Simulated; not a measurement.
# Ba4Mg8, r2SCAN: a self-consistent calculation at fixed positions

Program: an electronic-structure code (development build), plane waves with its own PAW datasets. The cell is strained, with displaced atoms. It was generated, and needn't be a real material.

## Input

Lengths are in Å, energies in eV and positions fractional. Keys for the starting density, mixing and convergence are left out.

```yaml
crystal:
  lattice:
    - [3.290203, 5.66703, 0.118056]
    - [-3.251952, 5.644945, 0.136078]
    - [-0.028647, 0.233223, 10.324713]
  atoms:
    - { symbol: Ba, position: [0.33742, 0.337978, 0.061331] }
    - { symbol: Ba, position: [0.665004, 0.671657, 0.557597] }
    - { symbol: Ba, position: [0.337895, 0.331792, 0.439643] }
    - { symbol: Ba, position: [0.664319, 0.672878, 0.947287] }
    - { symbol: Mg, position: [0.005859, 0.001743, 0.001454] }
    - { symbol: Mg, position: [0.995023, 0.002012, 0.500043] }
    - { symbol: Mg, position: [0.84149, 0.847082, 0.253936] }
    - { symbol: Mg, position: [0.162954, 0.666622, 0.751867] }
    - { symbol: Mg, position: [0.339656, 0.82928, 0.256374] }
    - { symbol: Mg, position: [0.151587, 0.17373, 0.748325] }
    - { symbol: Mg, position: [0.836386, 0.32357, 0.243742] }
    - { symbol: Mg, position: [0.684039, 0.155686, 0.752189] }
kpoints:
  mp_grid: { grid: [3, 3, 2], shift: [0.5, 0.0, 0.5] }
magnetization:
  spin_polarized: false
scf:
  occupations: { method: fermi_dirac }
  lower_state_search: "off"
hamiltonian:
  pseudopotentials: { kind: paw }
  xc: r2scan
basis:
  ecutwfc: 500
```

## Result

- Free energy: -39270.2171 eV per cell, -3272.5181 eV per atom (its zero depends on the PAW datasets)
- Energy extrapolated to zero smearing: -39270.0704 eV per cell
- Valence electrons: 120
- k-points at the start of the run: 9
- Spin: not polarised

Electrons near each atom are the smooth valence density's integral over a sphere (radii in Å: Ba 1.40, Mg 1.40). The spheres may overlap, only waves up to 11 Å⁻¹ are summed, and the values aren't ionic charges.

| Atom | Electrons |
|---|---|
| Ba 1 | 7.39 |
| Ba 2 | 7.38 |
| Ba 3 | 7.39 |
| Ba 4 | 7.38 |
| Mg 5 | 8.86 |
| Mg 6 | 8.86 |
| Mg 7 | 8.85 |
| Mg 8 | 8.83 |
| Mg 9 | 8.84 |
| Mg 10 | 8.83 |
| Mg 11 | 8.85 |
| Mg 12 | 8.84 |

Long-wave Fourier components of the smooth valence density, as its integral over the cell times exp(-iG·r), in electrons:

| h k l | d, Å | Re | Im |
|---|---|---|---|
| 0 0 1 | 10.317 | -0.03 | -0.67 |
| 1 0 0 | 5.679 | 14.0 | 0.91 |
| 1 1 0 | 5.652 | 14.5 | 0.53 |
| 0 1 0 | 5.645 | 13.9 | -0.33 |
| 0 0 2 | 5.158 | -14.9 | 0.17 |
| 1 1 1 | 5.053 | -5.51 | -1.32 |
| 1 0 1 | 5.013 | 6.03 | 1.65 |
| 0 1 1 | 5.011 | 5.52 | -0.91 |
| 1 0 -1 | 4.939 | -5.75 | -1.71 |
| 0 1 -1 | 4.896 | -6.89 | -0.06 |
| 1 1 -1 | 4.865 | 6.38 | 0.42 |
| 1 1 2 | 3.898 | -1.92 | -0.80 |
| 0 1 2 | 3.861 | -1.53 | 1.63 |
| 1 0 2 | 3.852 | -0.71 | -0.91 |

This state isn't known to be the ground state.
